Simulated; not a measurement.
# Hg2Lu2, r2SCAN: a self-consistent calculation at fixed positions

Program: an electronic-structure code (development build), plane waves with its own PAW datasets. The cell is strained, with displaced atoms. It was generated, and needn't be a real material.

## Input

Lengths are in Å, energies in eV and positions fractional. Keys for the starting density, mixing and convergence are left out.

```yaml
crystal:
  lattice:
    - [3.647663, 0.131641, -3.665836]
    - [0.031029, 3.579251, -0.100613]
    - [3.547489, -0.069584, 3.565662]
  atoms:
    - { symbol: Hg, position: [0.99414, 0.007432, 0.025869] }
    - { symbol: Hg, position: [0.495754, 0.047796, 0.493176] }
    - { symbol: Lu, position: [0.004812, 0.470741, 0.509279] }
    - { symbol: Lu, position: [0.518942, 0.549764, 0.977397] }
kpoints:
  mp_grid: { grid: [4, 5, 4], shift: [0.0, 0.5, 0.5] }
magnetization:
  spin_polarized: false
scf:
  occupations: { method: fermi_dirac }
  lower_state_search: "off"
hamiltonian:
  pseudopotentials: { kind: paw }
  xc: r2scan
basis:
  ecutwfc: 500
```

## Result

- Free energy: -57145.0095 eV per cell, -14286.2524 eV per atom (its zero depends on the PAW datasets)
- Energy extrapolated to zero smearing: -57144.9768 eV per cell
- Valence electrons: 90
- k-points at the start of the run: 40
- Spin: not polarised

Electrons near each atom are the smooth valence density's integral over a sphere (radii in Å: Hg 1.40, Lu 1.40). The spheres may overlap, only waves up to 11 Å⁻¹ are summed, and the values aren't ionic charges.

| Atom | Electrons |
|---|---|
| Hg 1 | 18.79 |
| Hg 2 | 18.79 |
| Lu 3 | 22.82 |
| Lu 4 | 22.80 |

Long-wave Fourier components of the smooth valence density, as its integral over the cell times exp(-iG·r), in electrons:

| h k l | d, Å | Re | Im |
|---|---|---|---|
| 1 0 0 | 5.166 | 0.14 | 2.07 |
| 0 0 1 | 5.028 | -0.39 | 0.83 |
| 1 0 -1 | 3.611 | -8.65 | 6.98 |
| 1 0 1 | 3.596 | -9.08 | 0.43 |
| 0 1 0 | 3.575 | -8.45 | -2.56 |
| 1 1 0 | 3.013 | -0.91 | -6.54 |
| 0 1 -1 | 2.952 | 1.87 | 17.1 |
| 0 1 1 | 2.877 | 0.25 | 5.53 |
| 1 -1 0 | 2.872 | 0.67 | 3.89 |
| 1 1 -1 | 2.614 | 49.8 | -6.95 |
| 2 0 0 | 2.583 | 52.3 | -3.22 |
| 1 1 1 | 2.556 | 51.1 | -7.23 |
| 1 -1 1 | 2.515 | 49.4 | 3.89 |
| 0 0 2 | 2.514 | 50.2 | 0.04 |

This state isn't known to be the ground state.
